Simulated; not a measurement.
# Co2O4, r2SCAN: a self-consistent calculation at fixed positions

Program: an electronic-structure code (development build), plane waves with its own PAW datasets. The cell is a known structure type with other elements put in, at an estimated volume. It was generated, and needn't be a real material.

## Input

Lengths are in Å, energies in eV and positions fractional. Keys for the starting density, mixing and convergence are left out.

```yaml
crystal:
  lattice:
    - [4.46046306, 0.0, 0.0]
    - [0.0, 4.46046306, 0.0]
    - [0.0, 0.0, 2.93209287]
  atoms:
    - { symbol: Co, position: [0.0, 0.0, 0.0], spin: 5.0 }
    - { symbol: Co, position: [0.5, 0.5, 0.5], spin: -5.0 }
    - { symbol: O, position: [0.304, 0.304, 0.0] }
    - { symbol: O, position: [0.696, 0.696, 0.0] }
    - { symbol: O, position: [0.804, 0.196, 0.5] }
    - { symbol: O, position: [0.196, 0.804, 0.5] }
kpoints:
  mp_grid: { grid: [4, 4, 6], shift: [0.5, 0.5, 0.5] }
magnetization:
  spin_polarized: true
scf:
  occupations: { method: fermi_dirac, width: 0.0924 }
hamiltonian:
  pseudopotentials: { kind: paw }
  xc: r2scan
basis:
  ecutwfc: 500
```

## Result

- Free energy: -12533.0776 eV per cell, -2088.8463 eV per atom (its zero depends on the PAW datasets)
- Energy extrapolated to zero smearing: -12533.0483 eV per cell
- Valence electrons: 58
- k-points at the start of the run: 18
- Spin: collinear
- Total spin moment of the cell: about -2.3 μB

Electrons near each atom are the smooth valence density's integral over a sphere (radii in Å: Co 1.39, O 0.95). The spheres may overlap, only waves up to 11 Å⁻¹ are summed, and the values aren't ionic charges. The spin moments are the program's own, from other spheres that don't overlap.

| Atom | Electrons | Spin moment, μB |
|---|---|---|
| Co 1 | 17.54 | -0.66 |
| Co 2 | 17.54 | -0.66 |
| O 3 | 5.61 | -0.21 |
| O 4 | 5.61 | -0.21 |
| O 5 | 5.61 | -0.21 |
| O 6 | 5.61 | -0.21 |

Long-wave Fourier components of the smooth valence density, as the integral over the cell of the density times exp(-iG·r), in electrons:

| h k l | d, Å | Re | Im |
|---|---|---|---|
| 1 1 0 | 3.154 | 27.2 | 0.00 |
| 1 -1 0 | 3.154 | 27.2 | 0.00 |
| 0 1 1 | 2.450 | 17.0 | 0.00 |
| 0 1 -1 | 2.450 | 17.0 | 0.00 |
| 1 0 1 | 2.450 | 17.0 | 0.00 |
| 1 0 -1 | 2.450 | 17.0 | 0.00 |
| 0 2 0 | 2.230 | 10.2 | 0.00 |
| 2 0 0 | 2.230 | 10.2 | 0.00 |
| 1 1 1 | 2.147 | -11.6 | 0.00 |
| 1 1 -1 | 2.147 | -11.6 | 0.00 |
| 1 -1 1 | 2.147 | 11.6 | 0.00 |
| 1 -1 -1 | 2.147 | 11.6 | 0.00 |
| 1 2 0 | 1.995 | 7.08 | 0.00 |
| 1 -2 0 | 1.995 | -7.08 | 0.00 |

This state isn't known to be the ground state.
